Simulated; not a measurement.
# Mn2Al2F10, PBE: a self-consistent calculation at fixed positions

Program: an electronic-structure code (development build), plane waves with its own PAW datasets. The cell is a slab in vacuum. It was generated, and needn't be a real material.

## Input

Lengths are in Å, energies in eV and positions fractional. Keys for the starting density, mixing and convergence are left out.

```yaml
crystal:
  lattice:
    - [5.214083, 0.0, 0.0]
    - [0.030535, 9.455871, 0.0]
    - [0.0, 0.0, 14.087917]
  atoms:
    - { symbol: Mn, position: [0.142433, 0.003327, 0.147704] }
    - { symbol: Mn, position: [0.173144, 0.492906, 0.153702] }
    - { symbol: Al, position: [0.664975, 0.755404, 0.083191] }
    - { symbol: Al, position: [0.62661, 0.252101, 0.227547] }
    - { symbol: F, position: [0.448719, 0.879887, 0.118685] }
    - { symbol: F, position: [0.888672, 0.37809, 0.191491] }
    - { symbol: F, position: [0.864441, 0.107394, 0.184604] }
    - { symbol: F, position: [0.44517, 0.626679, 0.100479] }
    - { symbol: F, position: [0.896312, 0.876813, 0.062778] }
    - { symbol: F, position: [0.152684, 0.372392, 0.012632] }
    - { symbol: F, position: [0.162928, 0.117957, 0.016978] }
    - { symbol: F, position: [0.885326, 0.605145, 0.039581] }
    - { symbol: F, position: [0.790949, 0.73035, 0.194345] }
    - { symbol: F, position: [0.475415, 0.248988, 0.105064] }
kpoints:
  mp_grid: { grid: [4, 2, 1], shift: [0.0, 0.0, 0.0] }
magnetization:
  spin_polarized: false
scf:
  occupations: { method: fermi_dirac }
  lower_state_search: "off"
hamiltonian:
  pseudopotentials: { kind: paw }
  xc: pbe
basis:
  ecutwfc: 420
```

## Result

- Free energy: -16951.1086 eV per cell, -1210.7935 eV per atom (its zero depends on the PAW datasets)
- Energy extrapolated to zero smearing: -16950.6878 eV per cell
- Valence electrons: 106
- k-points at the start of the run: 6
- Spin: not polarised

Electrons near each atom are the smooth valence density's integral over a sphere (radii in Å: Mn 1.40, Al 1.40, F 0.96). The spheres may overlap, only waves up to 11 Å⁻¹ are summed, and the values aren't ionic charges.

| Atom | Electrons |
|---|---|
| Mn 1 | 14.27 |
| Mn 2 | 13.89 |
| Al 3 | 5.31 |
| Al 4 | 2.39 |
| F 5 | 6.78 |
| F 6 | 6.72 |
| F 7 | 6.74 |
| F 8 | 6.77 |
| F 9 | 6.76 |
| F 10 | 6.45 |
| F 11 | 6.48 |
| F 12 | 6.65 |
| F 13 | 6.76 |
| F 14 | 6.62 |

Long-wave Fourier components of the smooth valence density, as its integral over the cell times exp(-iG·r), in electrons:

| h k l | d, Å | Re | Im |
|---|---|---|---|
| 0 0 1 | 14.088 | 70.8 | -65.6 |
| 0 1 0 | 9.456 | -0.48 | -1.09 |
| 0 1 1 | 7.851 | 0.12 | 0.21 |
| 0 1 -1 | 7.851 | -0.39 | 1.18 |
| 0 0 2 | 7.044 | 4.14 | -72.1 |
| 0 1 2 | 5.649 | 4.03 | -0.51 |
| 0 1 -2 | 5.649 | -4.95 | 3.53 |
| 1 0 0 | 5.214 | 21.6 | -11.2 |
| 1 0 1 | 4.890 | 10.8 | -24.2 |
| 1 0 -1 | 4.890 | 16.2 | -0.60 |
| 0 2 0 | 4.728 | 13.4 | -0.66 |
| 0 0 3 | 4.696 | -30.6 | -30.0 |
| 1 1 0 | 4.572 | -11.0 | -4.43 |
| 1 -1 0 | 4.560 | 13.1 | 5.14 |

This state isn't known to be the ground state.
